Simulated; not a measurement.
# Ti2F6, a composed functional: a self-consistent calculation at fixed positions

Program: an electronic-structure code (development build), plane waves with its own PAW datasets. The cell is a known structure type with other elements put in, at an estimated volume. It was generated, and needn't be a real material.

## Input

Lengths are in Å, energies in eV and positions fractional. Keys for the starting density, mixing and convergence are left out.

```yaml
crystal:
  lattice:
    - [4.90209917, 0.0, 0.0]
    - [-2.45104959, 4.24534519, 0.0]
    - [-2.45104959, 1.41511473, 4.5193647]
  atoms:
    - { symbol: Ti, position: [0.0, 0.0, 0.0] }
    - { symbol: Ti, position: [0.5, 0.5, 0.5] }
    - { symbol: F, position: [0.8919, 0.75, 0.75] }
    - { symbol: F, position: [0.25, 0.3919, 0.75] }
    - { symbol: F, position: [0.6081, 0.1081, 0.75] }
    - { symbol: F, position: [0.1081, 0.25, 0.25] }
    - { symbol: F, position: [0.75, 0.6081, 0.25] }
    - { symbol: F, position: [0.3919, 0.8919, 0.25] }
kpoints:
  mp_grid: { grid: [5, 5, 4], shift: [0.5, 0.5, 0.5] }
magnetization:
  spin_polarized: false
scf:
  occupations: { method: gaussian, width: 0.2746 }
  lower_state_search: "off"
hamiltonian:
  pseudopotentials: { kind: paw }
  xc: { exchange: { rpbe: 0.25, slater: 0.75 }, correlation: pbesol }
basis:
  ecutwfc: 420
```

## Result

- Free energy: -9664.5106 eV per cell, -1208.0638 eV per atom (its zero depends on the PAW datasets)
- Energy extrapolated to zero smearing: -9664.3395 eV per cell
- Valence electrons: 66
- k-points at the start of the run: 30
- Spin: not polarised

Electrons near each atom are the smooth valence density's integral over a sphere (radii in Å: Ti 1.40, F 0.96). The spheres may overlap, only waves up to 11 Å⁻¹ are summed, and the values aren't ionic charges.

| Atom | Electrons |
|---|---|
| Ti 1 | 11.90 |
| Ti 2 | 11.90 |
| F 3 | 6.73 |
| F 4 | 6.73 |
| F 5 | 6.73 |
| F 6 | 6.73 |
| F 7 | 6.73 |
| F 8 | 6.73 |

Long-wave Fourier components of the smooth valence density, as its integral over the cell times exp(-iG·r), in electrons:

| h k l | d, Å | Re | Im |
|---|---|---|---|
| 0 1 1 | 3.598 | 19.2 | 0.00 |
| 1 0 -1 | 3.598 | 19.2 | 0.00 |
| 1 -1 0 | 3.598 | 19.2 | 0.00 |
| 0 1 -1 | 2.649 | 10.4 | 0.00 |
| 1 0 1 | 2.649 | 10.4 | 0.00 |
| 1 -1 -2 | 2.649 | 10.4 | 0.00 |
| 1 1 0 | 2.451 | -1.81 | 0.00 |
| 1 -2 -1 | 2.451 | -1.81 | 0.00 |
| 2 -1 -1 | 2.451 | -1.81 | 0.00 |
| 0 0 2 | 2.260 | -15.6 | 0.00 |
| 1 1 1 | 2.155 | -21.7 | 0.00 |
| 1 1 -1 | 2.155 | 21.7 | 0.00 |
| 1 -2 0 | 2.155 | -21.7 | 0.00 |
| 1 -2 -2 | 2.155 | 21.7 | 0.00 |

This state isn't known to be the ground state.
